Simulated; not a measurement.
# O12Sr4Be2Re2, r2SCAN +U: a self-consistent calculation at fixed positions

Program: an electronic-structure code (development build), plane waves with its own PAW datasets. The cell is a slab in vacuum. It was generated, and needn't be a real material.

## Input

Lengths are in Å, energies in eV and positions fractional. Keys for the starting density, mixing and convergence are left out.

```yaml
crystal:
  lattice:
    - [5.847613, 0.0, 0.0]
    - [-3.041451, -4.813406, 0.0]
    - [0.0, 0.0, 19.448818]
  atoms:
    - { symbol: O, position: [0.203919, 0.797731, 0.032043] }
    - { symbol: O, position: [0.910813, 0.109387, 0.272123] }
    - { symbol: O, position: [0.231646, 0.301516, 0.028382] }
    - { symbol: O, position: [0.920286, 0.626988, 0.272281] }
    - { symbol: O, position: [0.565755, 0.451956, 0.151175] }
    - { symbol: O, position: [0.298892, 0.809578, 0.383132] }
    - { symbol: O, position: [0.550899, 0.952616, 0.148095] }
    - { symbol: O, position: [0.244488, 0.264498, 0.390119] }
    - { symbol: O, position: [0.059324, 0.479005, 0.154898] }
    - { symbol: O, position: [0.724806, 0.792988, 0.390664] }
    - { symbol: O, position: [0.704459, 0.791831, 0.02912] }
    - { symbol: O, position: [0.410597, 0.122426, 0.271775] }
    - { symbol: Sr, position: [0.715664, 0.288796, 0.035608] }
    - { symbol: Sr, position: [0.413047, 0.624625, 0.268275] }
    - { symbol: Sr, position: [0.079977, 0.978002, 0.150331] }
    - { symbol: Sr, position: [0.764132, 0.312779, 0.386253] }
    - { symbol: Be, position: [0.396635, 0.6406, 0.086056] }
    - { symbol: Be, position: [0.090958, 0.961225, 0.327778] }
    - { symbol: Re, position: [0.765128, 0.330284, 0.213966] }
    - { symbol: Re, position: [0.449734, 0.645427, 0.440209] }
kpoints:
  mp_grid: { grid: [4, 4, 1], shift: [0.5, 0.0, 0.0] }
magnetization:
  spin_polarized: false
scf:
  occupations: { method: fermi_dirac }
  lower_state_search: "off"
hamiltonian:
  pseudopotentials: { kind: paw }
  xc: r2scan
  hubbard:
    projectors: all-electron-ortho-atomic
    sites: [{ species: Re, l: d, u_eff: 2.74 }]
basis:
  ecutwfc: 500
```

## Result

- Free energy: -42985.8859 eV per cell, -2149.2943 eV per atom (its zero depends on the PAW datasets)
- Energy extrapolated to zero smearing: -42985.7198 eV per cell
- Valence electrons: 146
- k-points at the start of the run: 8
- Spin: not polarised

Electrons near each atom are the smooth valence density's integral over a sphere (radii in Å: O 0.95, Sr 1.40, Be 1.31, Re 1.40). The spheres may overlap, only waves up to 11 Å⁻¹ are summed, and the values aren't ionic charges.

| Atom | Electrons |
|---|---|
| O 1 | 5.39 |
| O 2 | 5.63 |
| O 3 | 5.36 |
| O 4 | 5.79 |
| O 5 | 5.62 |
| O 6 | 5.68 |
| O 7 | 5.61 |
| O 8 | 5.61 |
| O 9 | 5.71 |
| O 10 | 5.89 |
| O 11 | 5.39 |
| O 12 | 5.67 |
| Sr 13 | 7.92 |
| Sr 14 | 7.99 |
| Sr 15 | 7.97 |
| Sr 16 | 7.97 |
| Be 17 | 1.89 |
| Be 18 | 1.89 |
| Re 19 | 14.11 |
| Re 20 | 14.36 |

Eigenvalues of the Hubbard occupation matrices (for one spin):

- Re 19 5d: 0.41 0.43 0.43 0.52 0.61
- Re 20 5d: 0.26 0.31 0.34 0.74 0.96

Long-wave Fourier components of the smooth valence density, as its integral over the cell times exp(-iG·r), in electrons:

| h k l | d, Å | Re | Im |
|---|---|---|---|
| 0 0 1 | 19.449 | 9.15 | -95.7 |
| 0 0 2 | 9.724 | -8.06 | 0.89 |
| 0 0 3 | 6.483 | 7.64 | -22.4 |
| 1 -1 0 | 5.052 | -7.49 | 5.83 |
| 1 0 0 | 4.943 | -12.9 | 6.74 |
| 1 -1 1 | 4.889 | -6.74 | -3.31 |
| 1 -1 -1 | 4.889 | -5.10 | -21.5 |
| 0 0 4 | 4.862 | 2.65 | 11.4 |
| 0 1 0 | 4.813 | -10.8 | -0.71 |
| 1 0 1 | 4.791 | 18.2 | 9.21 |
| 1 0 -1 | 4.791 | 2.28 | 0.59 |
| 0 1 1 | 4.672 | -0.93 | -3.44 |
| 0 1 -1 | 4.672 | 9.96 | -16.4 |
| 1 -1 2 | 4.483 | 0.27 | 17.9 |

This state isn't known to be the ground state.
